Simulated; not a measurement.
# H4Nd2, PBE: a self-consistent calculation at fixed positions

Program: an electronic-structure code (development build), plane waves with its own PAW datasets. The cell is strained, with displaced atoms. It was generated, and needn't be a real material.

## Input

Lengths are in Å, energies in eV and positions fractional. Keys for the starting density, mixing and convergence are left out.

```yaml
crystal:
  lattice:
    - [-2.728538, 5.356673, 2.525631]
    - [2.72903, -0.047988, 2.622099]
    - [2.706469, 2.680016, -0.025427]
  atoms:
    - { symbol: H, position: [0.117836, 0.374548, 0.272492] }
    - { symbol: H, position: [0.623191, 0.8509, 0.262564] }
    - { symbol: H, position: [0.373781, 0.118784, 0.746913] }
    - { symbol: H, position: [0.878361, 0.618563, 0.748472] }
    - { symbol: Nd, position: [0.000919, 0.01079, 0.976353] }
    - { symbol: Nd, position: [0.499421, 0.484085, 0.003359] }
kpoints:
  mp_grid: { grid: [3, 6, 6], shift: [0.5, 0.5, 0.5] }
magnetization:
  spin_polarized: false
scf:
  occupations: { method: fermi_dirac }
  lower_state_search: "off"
hamiltonian:
  pseudopotentials: { kind: paw }
  xc: pbe
basis:
  ecutwfc: 420
```

## Result

- Free energy: -14725.7230 eV per cell, -2454.2872 eV per atom (its zero depends on the PAW datasets)
- Energy extrapolated to zero smearing: -14725.1623 eV per cell
- Valence electrons: 32
- k-points at the start of the run: 54
- Spin: not polarised

Electrons near each atom are the smooth valence density's integral over a sphere (radii in Å: H 0.66, Nd 1.40). The spheres may overlap, only waves up to 11 Å⁻¹ are summed, and the values aren't ionic charges.

| Atom | Electrons |
|---|---|
| H 1 | 0.69 |
| H 2 | 0.69 |
| H 3 | 0.69 |
| H 4 | 0.69 |
| Nd 5 | 11.54 |
| Nd 6 | 11.53 |

Long-wave Fourier components of the smooth valence density, as its integral over the cell times exp(-iG·r), in electrons:

| h k l | d, Å | Re | Im |
|---|---|---|---|
| 1 0 0 | 6.111 | 0.04 | -0.10 |
| 1 0 1 | 3.254 | -0.07 | 1.20 |
| 0 1 1 | 3.254 | 0.12 | 0.14 |
| 0 1 0 | 3.201 | -0.08 | -1.11 |
| 1 -1 0 | 3.131 | 13.7 | -0.24 |
| 0 0 1 | 3.097 | 13.2 | 0.86 |
| 1 1 1 | 3.057 | 13.4 | 1.04 |
| 2 0 0 | 3.055 | 13.4 | -0.02 |
| 1 -1 -1 | 2.717 | 8.65 | -0.94 |
| 2 0 1 | 2.690 | 8.49 | 0.78 |
| 1 1 0 | 2.610 | 8.09 | -0.03 |
| 2 -1 0 | 2.501 | -0.12 | 0.82 |
| 1 0 -1 | 2.442 | -0.12 | -0.82 |
| 2 1 1 | 2.403 | 0.04 | -0.18 |

This state isn't known to be the ground state.
